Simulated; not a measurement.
# ReH2Br4, r2SCAN: a self-consistent calculation at fixed positions

Program: an electronic-structure code (development build), plane waves with its own PAW datasets. The system is an isolated atom, molecule or cluster in a periodic box.

## Input

Lengths are in Å, energies in eV and positions fractional. Keys for the starting density, mixing and convergence are left out.

```yaml
crystal:
  lattice:
    - [14.591397, 0.0, 0.0]
    - [0.0, 14.591397, 0.0]
    - [0.0, 0.0, 14.591397]
  atoms:
    - { symbol: Re, position: [0.5, 0.5, 0.5], spin: 2 }
    - { symbol: H, position: [0.624313731, 0.5, 0.5] }
    - { symbol: H, position: [0.5, 0.624313731, 0.5] }
    - { symbol: Br, position: [0.319065694, 0.5, 0.5] }
    - { symbol: Br, position: [0.5, 0.319065694, 0.5] }
    - { symbol: Br, position: [0.5, 0.5, 0.680934306] }
    - { symbol: Br, position: [0.5, 0.5, 0.319065694] }
kpoints:
  mp_grid: { grid: [1, 1, 1], shift: [0.0, 0.0, 0.0] }
magnetization:
  spin_polarized: true
scf:
  occupations: { method: cold, width: 0.1884 }
hamiltonian:
  pseudopotentials: { kind: paw }
  xc: r2scan
basis:
  ecutwfc: 500
```

## Result

- Free energy: -22081.7749 eV per cell, -3154.5393 eV per atom (its zero depends on the PAW datasets)
- Energy extrapolated to zero smearing: -22081.7740 eV per cell
- Valence electrons: 45
- k-points at the start of the run: 1
- Spin: collinear
- Total spin moment of the cell: about 0.9 μB

Electrons near each atom are the smooth valence density's integral over a sphere (radii in Å: Re 1.40, H 0.66, Br 1.40). The spheres may overlap, only waves up to 11 Å⁻¹ are summed, and the values aren't ionic charges. The spin moments are the program's own, from other spheres that don't overlap.

| Atom | Electrons | Spin moment, μB |
|---|---|---|
| Re 1 | 13.06 | 0.62 |
| H 2 | 0.62 | -0.03 |
| H 3 | 0.62 | -0.03 |
| Br 4 | 5.97 | -0.09 |
| Br 5 | 5.97 | -0.09 |
| Br 6 | 5.94 | -0.06 |
| Br 7 | 5.94 | -0.06 |

Long-wave Fourier components of the smooth valence density, as its integral over the cell times exp(-iG·r), in electrons:

| h k l | d, Å | Re | Im |
|---|---|---|---|
| 0 0 1 | 14.591 | -35.6 | 0.00 |
| 0 1 0 | 14.591 | -39.2 | -5.42 |
| 1 0 0 | 14.591 | -39.2 | -5.42 |
| 0 1 1 | 10.318 | 30.4 | 5.20 |
| 0 1 -1 | 10.318 | 30.4 | 5.20 |
| 1 0 1 | 10.318 | 30.4 | 5.20 |
| 1 0 -1 | 10.318 | 30.4 | 5.20 |
| 1 1 0 | 10.318 | 33.8 | 10.4 |
| 1 -1 0 | 10.318 | 33.8 | 0.00 |
| 1 1 1 | 8.424 | -25.5 | -10.0 |
| 1 1 -1 | 8.424 | -25.5 | -10.0 |
| 1 -1 1 | 8.424 | -25.4 | 0.00 |
| 1 -1 -1 | 8.424 | -25.4 | 0.00 |
| 0 0 2 | 7.296 | 19.3 | 0.00 |

This state isn't known to be the ground state.
